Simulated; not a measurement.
# Nd2SO6, a composed functional: a self-consistent calculation at fixed positions

Program: an electronic-structure code (development build), plane waves with its own PAW datasets. The cell matches entry 1529235 of the Crystallography Open Database, at 0.978 times its volume per atom.

## Input

Lengths are in Å, energies in eV and positions fractional. Keys for the starting density, mixing and convergence are left out.

```yaml
crystal:
  lattice:
    - [0.0, 4.191426, 0.0]
    - [4.088807, 0.0, 0.0]
    - [2.044404, 2.095713, -6.624095]
  atoms:
    - { symbol: Nd, position: [0.66854, 0.16854, 0.66292] }
    - { symbol: Nd, position: [0.33146, 0.83146, 0.33708] }
    - { symbol: S, position: [0.0, 0.5, 0.0] }
    - { symbol: O, position: [0.269, 0.3791, 0.8868] }
    - { symbol: O, position: [0.8442, 0.7341, 0.8868] }
    - { symbol: O, position: [0.731, 0.2659, 0.1132] }
    - { symbol: O, position: [0.1558, 0.6209, 0.1132] }
    - { symbol: O, position: [0.2421, 0.2421, 0.5158] }
    - { symbol: O, position: [0.7579, 0.7579, 0.4842] }
kpoints:
  mp_grid: { grid: [5, 5, 3], shift: [0.5, 0.5, 0.0] }
magnetization:
  spin_polarized: false
scf:
  occupations: { method: fermi_dirac, width: 0.0388 }
  lower_state_search: "off"
hamiltonian:
  pseudopotentials: { kind: paw }
  xc:
    exchange: { pbe: { weight: 1.0, kappa: 1.139, mu: 0.2209 } }
    correlation: lyp
basis:
  ecutwfc: 420
```

## Result

- Free energy: -18986.4000 eV per cell, -2109.6000 eV per atom (its zero depends on the PAW datasets)
- Energy extrapolated to zero smearing: -18986.3002 eV per cell
- Valence electrons: 70
- k-points at the start of the run: 38
- Spin: not polarised

Electrons near each atom are the smooth valence density's integral over a sphere (radii in Å: Nd 1.40, S 1.32, O 0.95). The spheres may overlap, only waves up to 11 Å⁻¹ are summed, and the values aren't ionic charges.

| Atom | Electrons |
|---|---|
| Nd 1 | 11.63 |
| Nd 2 | 11.63 |
| S 3 | 12.60 |
| O 4 | 6.19 |
| O 5 | 6.19 |
| O 6 | 6.19 |
| O 7 | 6.19 |
| O 8 | 5.73 |
| O 9 | 5.73 |

Long-wave Fourier components of the smooth valence density, as its integral over the cell times exp(-iG·r), in electrons:

| h k l | d, Å | Re | Im |
|---|---|---|---|
| 0 0 1 | 6.624 | -1.50 | 0.00 |
| 1 0 0 | 3.996 | -0.15 | 0.00 |
| 1 0 1 | 3.996 | -0.15 | 0.00 |
| 0 1 1 | 3.907 | -2.80 | 0.00 |
| 0 1 0 | 3.907 | -2.80 | 0.00 |
| 0 0 2 | 3.312 | 8.31 | 0.00 |
| 1 0 2 | 3.040 | 16.4 | 0.00 |
| 1 0 -1 | 3.040 | 16.4 | 0.00 |
| 0 1 2 | 3.000 | -20.7 | 0.00 |
| 0 1 -1 | 3.000 | -20.7 | 0.00 |
| 1 1 1 | 2.927 | -7.68 | 0.00 |
| 1 -1 0 | 2.927 | -7.68 | 0.00 |
| 1 -1 -1 | 2.677 | -5.63 | -9.70 |
| 1 1 0 | 2.677 | -5.63 | 9.70 |

This state isn't known to be the ground state.
